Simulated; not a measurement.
# NTeH4, r2SCAN: a self-consistent calculation at fixed positions

Program: an electronic-structure code (development build), plane waves with its own PAW datasets. The cell is a known structure type with other elements put in, then strained and with its atoms displaced. It was generated, and needn't be a real material.

## Input

Lengths are in Å, energies in eV and positions fractional. Keys for the starting density, mixing and convergence are left out.

```yaml
crystal:
  lattice:
    - [3.831303, -0.024729, 0.007868]
    - [-0.024729, 3.995668, -0.003792]
    - [0.007868, -0.003792, 3.959722]
  atoms:
    - { symbol: "N", position: [0.996908, 0.992013, 0.965526] }
    - { symbol: Te, position: [0.492492, 0.507884, 0.508571] }
    - { symbol: H, position: [0.147806, 0.141723, 0.133259] }
    - { symbol: H, position: [0.180219, 0.841411, 0.845978] }
    - { symbol: H, position: [0.881183, 0.833722, 0.12595] }
    - { symbol: H, position: [0.8488, 0.159559, 0.817204] }
kpoints:
  mp_grid: { grid: [5, 5, 5], shift: [0.5, 0.5, 0.5] }
magnetization:
  spin_polarized: false
scf:
  occupations: { method: methfessel_paxton, width: 0.0921 }
  lower_state_search: "off"
hamiltonian:
  pseudopotentials: { kind: paw }
  xc: r2scan
basis:
  ecutwfc: 500
```

## Result

- Free energy: -7443.7068 eV per cell, -1240.6178 eV per atom (its zero depends on the PAW datasets)
- Energy extrapolated to zero smearing: -7443.7058 eV per cell
- Valence electrons: 25
- k-points at the start of the run: 63
- Spin: not polarised

Electrons near each atom are the smooth valence density's integral over a sphere (radii in Å: N 1.02, Te 1.40, H 0.66). The spheres may overlap, only waves up to 11 Å⁻¹ are summed, and the values aren't ionic charges.

| Atom | Electrons |
|---|---|
| N 1 | 5.65 |
| Te 2 | 14.11 |
| H 3 | 0.88 |
| H 4 | 0.92 |
| H 5 | 1.00 |
| H 6 | 0.87 |

Long-wave Fourier components of the smooth valence density, as its integral over the cell times exp(-iG·r), in electrons:

| h k l | d, Å | Re | Im |
|---|---|---|---|
| 0 1 0 | 3.995 | -6.01 | 0.83 |
| 0 0 1 | 3.960 | -5.99 | 1.67 |
| 1 0 0 | 3.831 | -5.87 | -0.61 |
| 0 1 -1 | 2.815 | 12.7 | -0.44 |
| 0 1 1 | 2.810 | 12.6 | 0.12 |
| 1 -1 0 | 2.783 | 12.5 | 0.61 |
| 1 0 1 | 2.759 | 12.5 | 0.51 |
| 1 1 0 | 2.748 | 12.7 | 0.11 |
| 1 0 -1 | 2.748 | 12.5 | 0.17 |
| 1 -1 1 | 2.281 | -4.12 | -0.90 |
| 1 -1 -1 | 2.272 | -3.79 | -0.92 |
| 1 1 1 | 2.259 | -4.09 | 1.97 |
| 1 1 -1 | 2.256 | -4.11 | -1.63 |
| 0 2 0 | 1.998 | 7.55 | -0.38 |

This state isn't known to be the ground state.
